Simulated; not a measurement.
# Li4F4P2Zn2K2, r2SCAN: a self-consistent calculation at fixed positions

Program: an electronic-structure code (development build), plane waves with its own PAW datasets. The cell is a stack of two films. It was generated, and needn't be a real material.

## Input

Lengths are in Å, energies in eV and positions fractional. Keys for the starting density, mixing and convergence are left out.

```yaml
crystal:
  lattice:
    - [3.602566, 0.030559, -0.0113]
    - [1.774817, -2.917685, 0.024433]
    - [-0.067772, -0.208336, 21.368736]
  atoms:
    - { symbol: Li, position: [0.596398, 0.55499, 0.0152] }
    - { symbol: Li, position: [0.975582, 0.899875, 0.097343] }
    - { symbol: Li, position: [0.249324, 0.192993, 0.166566] }
    - { symbol: Li, position: [0.552034, 0.621567, 0.244565] }
    - { symbol: F, position: [0.249718, 0.215044, 0.063363] }
    - { symbol: F, position: [0.614674, 0.544016, 0.138273] }
    - { symbol: F, position: [0.959902, 0.868142, 0.20747] }
    - { symbol: F, position: [0.208516, 0.240487, 0.283786] }
    - { symbol: P, position: [0.069224, 0.728338, 0.565133] }
    - { symbol: P, position: [0.424896, 0.012321, 0.903675] }
    - { symbol: Zn, position: [0.076752, 0.735713, 0.899427] }
    - { symbol: Zn, position: [0.441046, 0.019033, 0.564968] }
    - { symbol: K, position: [0.721331, 0.378656, 0.396848] }
    - { symbol: K, position: [0.725307, 0.377532, 0.73911] }
kpoints:
  mp_grid: { grid: [6, 6, 1], shift: [0.0, 0.0, 0.5] }
magnetization:
  spin_polarized: false
scf:
  occupations: { method: fermi_dirac }
  lower_state_search: "off"
hamiltonian:
  pseudopotentials: { kind: paw }
  xc: r2scan
basis:
  ecutwfc: 500
```

## Result

- Free energy: -15321.9299 eV per cell, -1094.4236 eV per atom (its zero depends on the PAW datasets)
- Energy extrapolated to zero smearing: -15321.9065 eV per cell
- Valence electrons: 92
- k-points at the start of the run: 20
- Spin: not polarised

Electrons near each atom are the smooth valence density's integral over a sphere (radii in Å: Li 1.40, F 0.96, P 1.39, Zn 1.40, K 1.40). The spheres may overlap, only waves up to 11 Å⁻¹ are summed, and the values aren't ionic charges.

| Atom | Electrons |
|---|---|
| Li 1 | 2.53 |
| Li 2 | 3.11 |
| Li 3 | 3.18 |
| Li 4 | 3.01 |
| F 5 | 6.74 |
| F 6 | 6.77 |
| F 7 | 6.76 |
| F 8 | 6.70 |
| P 9 | 5.38 |
| P 10 | 5.45 |
| Zn 11 | 12.46 |
| Zn 12 | 12.41 |
| K 13 | 7.81 |
| K 14 | 7.84 |

Long-wave Fourier components of the smooth valence density, as its integral over the cell times exp(-iG·r), in electrons:

| h k l | d, Å | Re | Im |
|---|---|---|---|
| 0 0 1 | 21.365 | 8.80 | -9.11 |
| 0 0 2 | 10.683 | 1.10 | -7.77 |
| 0 0 3 | 7.122 | -10.8 | 14.5 |
| 0 0 4 | 5.341 | -8.84 | -3.73 |
| 0 0 5 | 4.273 | -6.07 | 12.5 |
| 0 0 6 | 3.561 | -30.9 | -19.6 |
| 1 0 0 | 3.093 | -0.80 | -4.58 |
| 1 0 -1 | 3.068 | 11.1 | -3.77 |
| 1 0 1 | 3.055 | 7.72 | -7.49 |
| 0 0 7 | 3.052 | 11.5 | -7.69 |
| 1 1 0 | 3.046 | -1.60 | -4.54 |
| 1 1 1 | 3.018 | -0.79 | 6.85 |
| 1 1 -1 | 3.013 | 10.1 | 3.53 |
| 1 0 -2 | 2.984 | -5.60 | -16.9 |

This state isn't known to be the ground state.
